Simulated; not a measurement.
# Si2CaCo2, r2SCAN: a self-consistent calculation at fixed positions

Program: an electronic-structure code (development build), plane waves with its own PAW datasets. The cell is a crystal's, with a point defect. It was generated, and needn't be a real material.

## Input

Lengths are in Å, energies in eV and positions fractional. Keys for the starting density, mixing and convergence are left out.

```yaml
crystal:
  lattice:
    - [-0.075363, 3.945491, 0.002287]
    - [3.994829, -0.075363, -0.041629]
    - [2.011138, 1.93224, -4.726329]
  atoms:
    - { symbol: Si, position: [0.360455, 0.366412, 0.262998] }
    - { symbol: Si, position: [0.608692, 0.625274, 0.75444] }
    - { symbol: Ca, position: [0.993934, 0.006685, 0.992357] }
    - { symbol: Co, position: [0.75171, 0.248501, 0.504142] }
    - { symbol: Co, position: [0.250211, 0.750577, 0.498993] }
kpoints:
  mp_grid: { grid: [5, 5, 4], shift: [0.0, 0.5, 0.0] }
magnetization:
  spin_polarized: false
scf:
  occupations: { method: gaussian, width: 0.0491 }
  lower_state_search: "off"
hamiltonian:
  pseudopotentials: { kind: paw }
  xc: r2scan
basis:
  ecutwfc: 500
```

## Result

- Free energy: -13365.3884 eV per cell, -2673.0777 eV per atom (its zero depends on the PAW datasets)
- Energy extrapolated to zero smearing: -13365.3873 eV per cell
- Valence electrons: 52
- k-points at the start of the run: 51
- Spin: not polarised

Electrons near each atom are the smooth valence density's integral over a sphere (radii in Å: Si 1.40, Ca 1.40, Co 1.39). The spheres may overlap, only waves up to 11 Å⁻¹ are summed, and the values aren't ionic charges.

| Atom | Electrons |
|---|---|
| Si 1 | 3.84 |
| Si 2 | 3.76 |
| Ca 3 | 8.58 |
| Co 4 | 17.05 |
| Co 5 | 17.05 |

Long-wave Fourier components of the smooth valence density, as its integral over the cell times exp(-iG·r), in electrons:

| h k l | d, Å | Re | Im |
|---|---|---|---|
| 0 0 1 | 4.706 | -22.5 | 0.67 |
| 0 1 1 | 3.704 | 4.39 | 0.11 |
| 0 1 0 | 3.647 | 4.37 | -0.34 |
| 1 0 0 | 3.638 | 4.25 | 0.01 |
| 1 0 1 | 3.636 | 3.60 | 0.47 |
| 1 -1 0 | 2.860 | -17.4 | 0.81 |
| 1 1 1 | 2.754 | -17.3 | 0.68 |
| 0 1 2 | 2.493 | 4.91 | 0.20 |
| 1 -1 -1 | 2.461 | 27.1 | 0.16 |
| 1 0 -1 | 2.456 | 5.59 | 0.07 |
| 1 0 2 | 2.454 | 6.15 | 0.60 |
| 0 1 -1 | 2.442 | 4.79 | -0.36 |
| 1 -1 1 | 2.427 | 26.7 | 0.15 |
| 1 1 2 | 2.392 | 26.4 | -0.11 |

This state isn't known to be the ground state.
